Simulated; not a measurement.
# V3Mg6, a composed functional: a self-consistent calculation at fixed positions

Program: an electronic-structure code (development build), plane waves with its own PAW datasets. The cell is a slab in vacuum. It was generated, and needn't be a real material.

## Input

Lengths are in Å, energies in eV and positions fractional. Keys for the starting density, mixing and convergence are left out.

```yaml
crystal:
  lattice:
    - [4.141214, 0.0, 0.0]
    - [-2.20901, -3.70981, 0.0]
    - [0.0, 0.0, 26.05474718]
  atoms:
    - { symbol: V, position: [0.807831, 0.163796, 0.36818912] }
    - { symbol: V, position: [0.454447, 0.527002, 0.49383424] }
    - { symbol: V, position: [0.131955, 0.842555, 0.63233603] }
    - { symbol: Mg, position: [0.475089, 0.489613, 0.38950637] }
    - { symbol: Mg, position: [0.127422, 0.874692, 0.53400845] }
    - { symbol: Mg, position: [0.819189, 0.215037, 0.67376387] }
    - { symbol: Mg, position: [0.176325, 0.816461, 0.32623613] }
    - { symbol: Mg, position: [0.835129, 0.238688, 0.46517964] }
    - { symbol: Mg, position: [0.481432, 0.559171, 0.60070512] }
kpoints:
  mp_grid: { grid: [5, 5, 1], shift: [0.0, 0.0, 0.0] }
magnetization:
  spin_polarized: false
scf:
  occupations: { method: fermi_dirac }
  lower_state_search: "off"
hamiltonian:
  pseudopotentials: { kind: paw }
  xc:
    exchange: { pbe: { weight: 1.0, kappa: 1.298, mu: 0.2569 } }
    correlation: pbe
efield:
  axis: 3
  dipole_correction: true
basis:
  ecutwfc: 420
```

## Result

- Free energy: -20360.1637 eV per cell, -2262.2404 eV per atom (its zero depends on the PAW datasets)
- Energy extrapolated to zero smearing: -20359.9140 eV per cell
- Valence electrons: 99
- k-points at the start of the run: 13
- Spin: not polarised

Electrons near each atom are the smooth valence density's integral over a sphere (radii in Å: V 1.40, Mg 1.40). The spheres may overlap, only waves up to 11 Å⁻¹ are summed, and the values aren't ionic charges.

| Atom | Electrons |
|---|---|
| V 1 | 12.17 |
| V 2 | 12.15 |
| V 3 | 12.13 |
| Mg 4 | 9.38 |
| Mg 5 | 9.28 |
| Mg 6 | 9.01 |
| Mg 7 | 9.06 |
| Mg 8 | 9.39 |
| Mg 9 | 9.30 |

Long-wave Fourier components of the smooth valence density, as its integral over the cell times exp(-iG·r), in electrons:

| h k l | d, Å | Re | Im |
|---|---|---|---|
| 0 0 1 | 26.055 | -74.6 | -1.00 |
| 0 0 2 | 13.027 | 21.6 | 1.37 |
| 0 0 3 | 8.685 | 18.6 | -0.93 |
| 0 0 4 | 6.514 | -21.8 | 0.11 |
| 0 0 5 | 5.211 | -1.91 | 0.29 |
| 0 0 6 | 4.343 | 24.9 | 0.37 |
| 0 0 7 | 3.722 | -29.5 | -2.16 |
| 0 1 0 | 3.710 | -3.49 | 1.01 |
| 1 -1 0 | 3.673 | -2.59 | 2.19 |
| 0 1 1 | 3.673 | 2.38 | 0.11 |
| 0 1 -1 | 3.673 | 10.0 | -1.95 |
| 1 -1 1 | 3.637 | 0.99 | -0.96 |
| 1 -1 -1 | 3.637 | -6.84 | -4.28 |
| 0 1 2 | 3.568 | 1.68 | -2.01 |

This state isn't known to be the ground state.
